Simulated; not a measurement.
# Tl2O4, PBE: a self-consistent calculation at fixed positions

Program: an electronic-structure code (development build), plane waves with its own PAW datasets. The cell is disordered. It was generated, and needn't be a real material.

## Input

Lengths are in Å, energies in eV and positions fractional. Keys for the starting density, mixing and convergence are left out.

```yaml
crystal:
  lattice:
    - [4.459732, 0.082969, -0.834446]
    - [0.56278, 4.992412, -1.13709]
    - [-0.246577, 0.215691, 4.356407]
  atoms:
    - { symbol: Tl, position: [0.23455, 0.313375, 0.670745] }
    - { symbol: Tl, position: [0.270942, 0.866971, 0.087389] }
    - { symbol: O, position: [0.799854, 0.605564, 0.99689] }
    - { symbol: O, position: [0.715438, 0.128594, 0.424357] }
    - { symbol: O, position: [0.957841, 0.759075, 0.469425] }
    - { symbol: O, position: [0.604004, 0.583113, 0.518922] }
kpoints:
  mp_grid: { grid: [4, 4, 4], shift: [0.5, 0.5, 0.0] }
magnetization:
  spin_polarized: false
scf:
  occupations: { method: fermi_dirac }
  lower_state_search: "off"
hamiltonian:
  pseudopotentials: { kind: paw }
  xc: pbe
basis:
  ecutwfc: 420
```

## Result

- Free energy: -25144.4885 eV per cell, -4190.7481 eV per atom (its zero depends on the PAW datasets)
- Energy extrapolated to zero smearing: -25144.4410 eV per cell
- Valence electrons: 50
- k-points at the start of the run: 32
- Spin: not polarised

Electrons near each atom are the smooth valence density's integral over a sphere (radii in Å: Tl 1.40, O 0.95). The spheres may overlap, only waves up to 11 Å⁻¹ are summed, and the values aren't ionic charges.

| Atom | Electrons |
|---|---|
| Tl 1 | 11.10 |
| Tl 2 | 11.11 |
| O 3 | 5.26 |
| O 4 | 5.27 |
| O 5 | 5.25 |
| O 6 | 5.24 |

Long-wave Fourier components of the smooth valence density, as its integral over the cell times exp(-iG·r), in electrons:

| h k l | d, Å | Re | Im |
|---|---|---|---|
| 0 1 0 | 5.026 | -1.99 | 5.60 |
| 1 0 0 | 4.371 | 1.02 | -3.84 |
| 0 0 1 | 4.198 | -6.00 | 0.66 |
| 1 1 0 | 3.531 | -2.83 | -2.18 |
| 0 1 -1 | 3.480 | -5.30 | 15.1 |
| 1 0 -1 | 3.416 | -4.29 | -6.86 |
| 1 1 -1 | 3.166 | 2.24 | -2.37 |
| 1 -1 0 | 3.106 | 3.76 | -7.28 |
| 0 1 1 | 3.014 | 9.94 | -0.15 |
| 1 0 1 | 2.747 | 4.40 | -5.04 |
| 1 -1 -1 | 2.575 | -3.32 | -14.2 |
| 0 2 0 | 2.513 | -5.60 | -0.72 |
| 1 -1 1 | 2.425 | -10.1 | 2.99 |
| 1 1 1 | 2.397 | -1.28 | -15.8 |

This state isn't known to be the ground state.
